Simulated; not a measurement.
# VO, r2SCAN: a self-consistent calculation at fixed positions

Program: an electronic-structure code (development build), plane waves with its own PAW datasets. The cell is a known structure type with other elements put in, at an estimated volume. It was generated, and needn't be a real material.

## Input

Lengths are in Å, energies in eV and positions fractional. Keys for the starting density, mixing and convergence are left out.

```yaml
crystal:
  lattice:
    - [0.0, 2.14913308, 2.14913308]
    - [2.14913308, 0.0, 2.14913308]
    - [2.14913308, 2.14913308, 0.0]
  atoms:
    - { symbol: V, position: [0.0, 0.0, 0.0], spin: -3.0 }
    - { symbol: O, position: [0.5, 0.5, 0.5] }
kpoints:
  mp_grid: { grid: [7, 7, 7], shift: [0.0, 0.0, 0.0] }
magnetization:
  spin_polarized: true
scf:
  occupations: { method: fermi_dirac, width: 0.0866 }
  lower_state_search: "off"
hamiltonian:
  pseudopotentials: { kind: paw }
  xc: r2scan
basis:
  ecutwfc: 500
```

## Result

- Free energy: -3487.0390 eV per cell, -1743.5195 eV per atom (its zero depends on the PAW datasets)
- Valence electrons: 19
- Spin: collinear
- Total spin moment of the cell: about -2.8 μB

Electrons near each atom are the smooth valence density's integral over a sphere (radii in Å: V 1.40, O 0.95). The spheres may overlap, only waves up to 11 Å⁻¹ are summed, and the values aren't ionic charges. The spin moments are the program's own, from other spheres that don't overlap.

| Atom | Electrons | Spin moment, μB |
|---|---|---|
| V 1 | 12.43 | -2.16 |
| O 2 | 5.80 | -0.12 |

Long-wave Fourier components of the smooth valence density, as its integral over the cell times exp(-iG·r), in electrons:

| h k l | d, Å | Re | Im |
|---|---|---|---|
| 0 0 1 | 2.482 | 3.39 | 0.00 |
| 0 1 0 | 2.482 | 3.39 | 0.00 |
| 1 0 0 | 2.482 | 3.39 | 0.00 |
| 1 1 1 | 2.482 | 3.39 | 0.00 |
| 0 1 1 | 2.149 | 9.67 | 0.00 |
| 1 0 1 | 2.149 | 9.67 | 0.00 |
| 1 1 0 | 2.149 | 9.67 | 0.00 |
| 0 1 -1 | 1.520 | 5.77 | 0.00 |
| 1 0 -1 | 1.520 | 5.77 | 0.00 |
| 1 1 2 | 1.520 | 5.77 | 0.00 |
| 1 -1 0 | 1.520 | 5.77 | 0.00 |
| 1 2 1 | 1.520 | 5.77 | 0.00 |
| 2 1 1 | 1.520 | 5.77 | 0.00 |
| 0 1 2 | 1.296 | 1.53 | 0.00 |

This state isn't known to be the ground state.
